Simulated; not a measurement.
# NaO2Rh, r2SCAN with spin-orbit coupling: a self-consistent calculation at fixed positions

Program: an electronic-structure code (development build), plane waves with its own PAW datasets. The cell is strained, with displaced atoms. It was generated, and needn't be a real material.

## Input

Lengths are in Å, energies in eV and positions fractional. Keys for the starting density, mixing and convergence are left out.

```yaml
crystal:
  lattice:
    - [2.990562, 0.030768, 0.022571]
    - [-1.468635, 2.612876, -0.05733]
    - [0.019957, -1.841022, 5.021027]
  atoms:
    - { symbol: Na, position: [0.979039, 0.98038, 0.993873] }
    - { symbol: O, position: [0.324959, 0.469836, 0.724097] }
    - { symbol: O, position: [0.685682, 0.469783, 0.293664] }
    - { symbol: Rh, position: [0.555607, 0.078126, 0.524118], spin: 1, spin_axis: [0.00373, -0.34425, 0.93887] }
kpoints:
  mp_grid: { grid: [7, 7, 4], shift: [0.5, 0.5, 0.0] }
magnetization:
  noncollinear: true
  spin_orbit: true
scf:
  occupations: { method: gaussian, width: 0.241 }
hamiltonian:
  pseudopotentials: { kind: paw_fr }
  xc: r2scan
basis:
  ecutwfc: 500
```

## Result

- Free energy: -9032.0727 eV per cell, -2258.0182 eV per atom (its zero depends on the PAW datasets)
- Energy extrapolated to zero smearing: -9032.0726 eV per cell
- Valence electrons: 38
- k-points at the start of the run: 196
- Spin: spinor wavefunctions, with every site's spin moment under 0.01 μB

Electrons near each atom are the smooth valence density's integral over a sphere (radii in Å: Na 1.40, O 0.95, Rh 1.40). The spheres may overlap, only waves up to 11 Å⁻¹ are summed, and the values aren't ionic charges.

| Atom | Electrons |
|---|---|
| Na 1 | 8.88 |
| O 2 | 5.92 |
| O 3 | 5.78 |
| Rh 4 | 17.29 |

Long-wave Fourier components of the smooth valence density, as the integral over the cell of the density times exp(-iG·r), in electrons:

| h k l | d, Å | Re | Im |
|---|---|---|---|
| 0 0 1 | 4.988 | -8.39 | 2.51 |
| 0 1 -1 | 2.603 | -0.83 | 4.02 |
| 1 0 0 | 2.581 | -5.95 | 4.12 |
| 1 -1 0 | 2.525 | 0.41 | -1.93 |
| 0 0 2 | 2.494 | 7.55 | -1.43 |
| 1 0 -1 | 2.478 | 8.64 | -1.32 |
| 1 -1 1 | 2.459 | 7.72 | 2.27 |
| 0 1 0 | 2.451 | 6.19 | -4.86 |
| 0 1 -2 | 2.187 | 19.1 | 0.71 |
| 1 0 1 | 2.143 | 18.4 | -3.24 |
| 1 -1 -1 | 2.091 | 17.5 | 1.04 |
| 1 -1 2 | 1.983 | -1.41 | 1.57 |
| 1 0 -2 | 1.976 | 3.16 | 0.97 |
| 0 1 1 | 1.940 | 1.22 | 4.82 |

This state isn't known to be the ground state.
